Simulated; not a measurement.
# PtAl2, PBEsol: a self-consistent calculation at fixed positions

Program: an electronic-structure code (development build), plane waves with its own PAW datasets. The cell is strained, with displaced atoms. It was generated, and needn't be a real material.

## Input

Lengths are in Å, energies in eV and positions fractional. Keys for the starting density, mixing and convergence are left out.

```yaml
crystal:
  lattice:
    - [0.132366, 2.945829, 2.945932]
    - [2.97982, -0.045104, 3.123402]
    - [2.969372, 3.112851, -0.034656]
  atoms:
    - { symbol: Pt, position: [0.953307, 0.055108, 0.003658] }
    - { symbol: Al, position: [0.167113, 0.370617, 0.281755] }
    - { symbol: Al, position: [0.712716, 0.814853, 0.791243] }
kpoints:
  mp_grid: { grid: [6, 5, 5], shift: [0.5, 0.0, 0.0] }
magnetization:
  spin_polarized: false
scf:
  occupations: { method: fermi_dirac, width: 0.1416 }
  lower_state_search: "off"
hamiltonian:
  pseudopotentials: { kind: paw }
  xc: pbesol
basis:
  ecutwfc: 420
```

## Result

- Free energy: -13435.1753 eV per cell, -4478.3918 eV per atom (its zero depends on the PAW datasets)
- Energy extrapolated to zero smearing: -13435.1318 eV per cell
- Valence electrons: 24
- k-points at the start of the run: 75
- Spin: not polarised

Electrons near each atom are the smooth valence density's integral over a sphere (radii in Å: Pt 1.40, Al 1.40). The spheres may overlap, only waves up to 11 Å⁻¹ are summed, and the values aren't ionic charges.

| Atom | Electrons |
|---|---|
| Pt 1 | 17.27 |
| Al 2 | 2.22 |
| Al 3 | 2.26 |

Long-wave Fourier components of the smooth valence density, as its integral over the cell times exp(-iG·r), in electrons:

| h k l | d, Å | Re | Im |
|---|---|---|---|
| 0 1 0 | 3.549 | 11.5 | -4.01 |
| 0 0 1 | 3.532 | 12.5 | -0.27 |
| 1 1 1 | 3.489 | 12.3 | -0.88 |
| 1 0 0 | 3.284 | 11.4 | 3.45 |
| 1 0 1 | 3.044 | 9.62 | 2.81 |
| 1 1 0 | 3.044 | 10.0 | -0.35 |
| 0 1 1 | 2.904 | 9.30 | -3.18 |
| 0 1 -1 | 2.233 | 7.06 | -2.35 |
| 1 2 1 | 2.156 | 6.38 | -2.78 |
| 1 1 2 | 2.148 | 6.93 | -0.63 |
| 2 1 1 | 2.080 | 6.39 | 1.46 |
| 1 -1 0 | 2.057 | 5.17 | 3.76 |
| 1 0 -1 | 2.050 | 6.09 | 1.95 |
| 1 2 0 | 1.883 | 5.12 | -2.15 |

This state isn't known to be the ground state.
